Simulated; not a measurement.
# O4SmBi3, a composed functional: a self-consistent calculation at fixed positions

Program: an electronic-structure code (development build), plane waves with its own PAW datasets. The cell is a known structure type with other elements put in, then strained and with its atoms displaced. It was generated, and needn't be a real material.

## Input

Lengths are in Å, energies in eV and positions fractional. Keys for the starting density, mixing and convergence are left out.

```yaml
crystal:
  lattice:
    - [3.841844, -0.009275, -0.036742]
    - [-0.009275, 3.923211, 0.03002]
    - [-0.084595, 0.069118, 9.17138]
  atoms:
    - { symbol: O, position: [0.494113, 0.994855, 0.835858] }
    - { symbol: O, position: [0.016268, 0.484279, 0.826332] }
    - { symbol: O, position: [0.508682, 0.001309, 0.15873] }
    - { symbol: O, position: [0.017953, 0.520521, 0.158826] }
    - { symbol: Sm, position: [0.01408, 0.987684, 0.003085] }
    - { symbol: Bi, position: [0.000361, 0.012577, 0.50042] }
    - { symbol: Bi, position: [0.531433, 0.498209, 0.728328] }
    - { symbol: Bi, position: [0.49927, 0.502714, 0.277914] }
kpoints:
  mp_grid: { grid: [5, 5, 2], shift: [0.5, 0.0, 0.5] }
magnetization:
  spin_polarized: false
scf:
  occupations: { method: fermi_dirac }
  lower_state_search: standard
hamiltonian:
  pseudopotentials: { kind: paw }
  xc: { exchange: r2scan, correlation: pbe }
basis:
  ecutwfc: 500
```

## Result

- Free energy: -47756.8032 eV per cell, -5969.6004 eV per atom (its zero depends on the PAW datasets)
- Energy extrapolated to zero smearing: -47756.6352 eV per cell
- Valence electrons: 85
- k-points at the start of the run: 25
- Spin: not polarised

Electrons near each atom are the smooth valence density's integral over a sphere (radii in Å: O 0.95, Sm 1.40, Bi 1.40). The spheres may overlap, only waves up to 11 Å⁻¹ are summed, and the values aren't ionic charges.

| Atom | Electrons |
|---|---|
| O 1 | 5.75 |
| O 2 | 5.79 |
| O 3 | 5.74 |
| O 4 | 5.76 |
| Sm 5 | 13.64 |
| Bi 6 | 12.83 |
| Bi 7 | 12.90 |
| Bi 8 | 12.76 |

Long-wave Fourier components of the smooth valence density, as its integral over the cell times exp(-iG·r), in electrons:

| h k l | d, Å | Re | Im |
|---|---|---|---|
| 0 0 1 | 9.169 | 8.62 | 0.22 |
| 0 0 2 | 4.585 | -8.04 | -0.37 |
| 0 1 0 | 3.923 | 1.16 | 0.37 |
| 1 0 0 | 3.841 | 1.25 | -0.11 |
| 0 1 1 | 3.627 | 5.15 | 1.31 |
| 0 1 -1 | 3.587 | 2.99 | 2.08 |
| 1 0 -1 | 3.567 | 4.81 | -1.70 |
| 1 0 1 | 3.520 | 1.89 | -1.50 |
| 0 0 3 | 3.057 | -10.1 | -2.65 |
| 0 1 2 | 3.003 | 32.5 | -0.71 |
| 1 0 -2 | 2.972 | 29.8 | -0.52 |
| 0 1 -2 | 2.959 | 30.6 | 0.64 |
| 1 0 2 | 2.918 | 30.5 | -2.93 |
| 1 -1 0 | 2.751 | 11.9 | -1.11 |

This state isn't known to be the ground state.
